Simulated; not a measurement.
# Ge2Ca2Mn2Cl, r2SCAN: a self-consistent calculation at fixed positions

Program: an electronic-structure code (development build), plane waves with its own PAW datasets. The cell is a crystal's, with a point defect. It was generated, and needn't be a real material.

## Input

Lengths are in Å, energies in eV and positions fractional. Keys for the starting density, mixing and convergence are left out.

```yaml
crystal:
  lattice:
    - [4.619732, -0.066026, -0.069719]
    - [-0.066026, 4.499679, -0.032233]
    - [-0.119447, -0.055224, 7.400326]
  atoms:
    - { symbol: Ge, position: [0.008127, 0.497783, 0.704698] }
    - { symbol: Ge, position: [0.504015, 0.00179, 0.2968] }
    - { symbol: Ca, position: [0.009189, 0.498831, 0.166957] }
    - { symbol: Ca, position: [0.503112, 0.006943, 0.834227] }
    - { symbol: Mn, position: [0.995803, 0.997316, 0.006865] }
    - { symbol: Mn, position: [0.496074, 0.495382, 0.003194] }
    - { symbol: Cl, position: [0.918676, 0.93212, 0.507311] }
kpoints:
  mp_grid: { grid: [4, 4, 3], shift: [0.0, 0.5, 0.5] }
magnetization:
  spin_polarized: false
scf:
  occupations: { method: fermi_dirac, width: 0.063 }
  lower_state_search: "off"
hamiltonian:
  pseudopotentials: { kind: paw }
  xc: r2scan
total_charge: 1
basis:
  ecutwfc: 500
```

## Result

- Free energy: -21141.7882 eV per cell, -3020.2555 eV per atom (its zero depends on the PAW datasets)
- Energy extrapolated to zero smearing: -21141.6938 eV per cell
- Valence electrons: 84
- k-points at the start of the run: 24
- Spin: not polarised

Electrons near each atom are the smooth valence density's integral over a sphere (radii in Å: Ge 1.40, Ca 1.40, Mn 1.40, Cl 1.28). The spheres may overlap, only waves up to 11 Å⁻¹ are summed, and the values aren't ionic charges.

| Atom | Electrons |
|---|---|
| Ge 1 | 12.50 |
| Ge 2 | 12.51 |
| Ca 3 | 8.67 |
| Ca 4 | 8.64 |
| Mn 5 | 14.28 |
| Mn 6 | 14.25 |
| Cl 7 | 6.21 |

Long-wave Fourier components of the smooth valence density, as its integral over the cell times exp(-iG·r), in electrons:

| h k l | d, Å | Re | Im |
|---|---|---|---|
| 0 0 1 | 7.397 | 23.3 | -0.60 |
| 1 0 0 | 4.617 | 4.44 | 2.00 |
| 0 1 0 | 4.498 | 4.59 | 1.30 |
| 1 0 -1 | 3.973 | -4.24 | -11.5 |
| 0 1 -1 | 3.869 | -4.39 | 7.31 |
| 1 0 1 | 3.862 | -3.69 | 6.99 |
| 0 1 1 | 3.817 | -3.99 | -11.5 |
| 0 0 2 | 3.699 | 3.33 | -1.65 |
| 1 -1 0 | 3.270 | -6.30 | 1.42 |
| 1 1 0 | 3.175 | -7.75 | 5.46 |
| 1 -1 -1 | 3.003 | 17.2 | 0.17 |
| 1 -1 1 | 2.978 | 16.8 | -0.81 |
| 1 1 -1 | 2.953 | 18.5 | -1.04 |
| 1 0 -2 | 2.932 | 3.32 | 22.6 |

This state isn't known to be the ground state.
